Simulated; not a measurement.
# Sn8Rh2Li2, r2SCAN: a self-consistent calculation at fixed positions

Program: an electronic-structure code (development build), plane waves with its own PAW datasets. The cell is a known structure type with other elements put in, at an estimated volume. It was generated, and needn't be a real material.

## Input

Lengths are in Å, energies in eV and positions fractional. Keys for the starting density, mixing and convergence are left out.

```yaml
crystal:
  lattice:
    - [0.0, 6.666065, 0.0]
    - [6.666065, 0.0, 0.0]
    - [3.333033, 3.333033, -5.618585]
  atoms:
    - { symbol: Sn, position: [0.70283, 0.52337, 0.2738] }
    - { symbol: Sn, position: [0.52337, 0.02337, 0.2738] }
    - { symbol: Sn, position: [0.02337, 0.20283, 0.2738] }
    - { symbol: Sn, position: [0.20283, 0.70283, 0.2738] }
    - { symbol: Sn, position: [0.79717, 0.29717, 0.7262] }
    - { symbol: Sn, position: [0.97663, 0.79717, 0.7262] }
    - { symbol: Sn, position: [0.47663, 0.97663, 0.7262] }
    - { symbol: Sn, position: [0.29717, 0.47663, 0.7262] }
    - { symbol: Rh, position: [0.25, 0.25, 0.5] }
    - { symbol: Rh, position: [0.75, 0.75, 0.5] }
    - { symbol: Li, position: [0.0, 0.0, 0.0] }
    - { symbol: Li, position: [0.5, 0.5, 0.0] }
kpoints:
  mp_grid: { grid: [3, 3, 3], shift: [0.0, 0.0, 0.5] }
magnetization:
  spin_polarized: false
scf:
  occupations: { method: fermi_dirac }
  lower_state_search: "off"
hamiltonian:
  pseudopotentials: { kind: paw }
  xc: r2scan
basis:
  ecutwfc: 500
```

## Result

- Free energy: -61553.7444 eV per cell, -5129.4787 eV per atom (its zero depends on the PAW datasets)
- Energy extrapolated to zero smearing: -61553.7153 eV per cell
- Valence electrons: 152
- k-points at the start of the run: 6
- Spin: not polarised

Electrons near each atom are the smooth valence density's integral over a sphere (radii in Å: Sn 1.40, Rh 1.40, Li 1.40). The spheres may overlap, only waves up to 11 Å⁻¹ are summed, and the values aren't ionic charges.

| Atom | Electrons |
|---|---|
| Sn 1 | 12.26 |
| Sn 2 | 12.26 |
| Sn 3 | 12.26 |
| Sn 4 | 12.26 |
| Sn 5 | 12.26 |
| Sn 6 | 12.26 |
| Sn 7 | 12.26 |
| Sn 8 | 12.26 |
| Rh 9 | 16.33 |
| Rh 10 | 16.33 |
| Li 11 | 2.80 |
| Li 12 | 2.80 |

Long-wave Fourier components of the smooth valence density, as its integral over the cell times exp(-iG·r), in electrons:

| h k l | d, Å | Re | Im |
|---|---|---|---|
| 0 0 1 | 5.619 | -38.5 | 0.00 |
| 1 1 1 | 4.714 | 7.75 | 0.00 |
| 1 -1 0 | 4.714 | 7.75 | 0.00 |
| 1 1 0 | 3.611 | -17.3 | 0.00 |
| 1 -1 1 | 3.611 | -17.3 | 0.00 |
| 1 -1 -1 | 3.611 | -17.3 | 0.00 |
| 1 1 2 | 3.611 | -17.3 | 0.00 |
| 0 2 1 | 3.333 | -3.02 | 0.00 |
| 2 0 1 | 3.333 | -3.02 | 0.00 |
| 1 2 1 | 2.881 | 31.4 | 0.00 |
| 2 1 1 | 2.881 | -31.4 | 0.00 |
| 1 2 2 | 2.881 | 31.4 | 0.00 |
| 1 -2 0 | 2.881 | -31.4 | 0.00 |
| 1 -2 -1 | 2.881 | -31.4 | 0.00 |

This state isn't known to be the ground state.
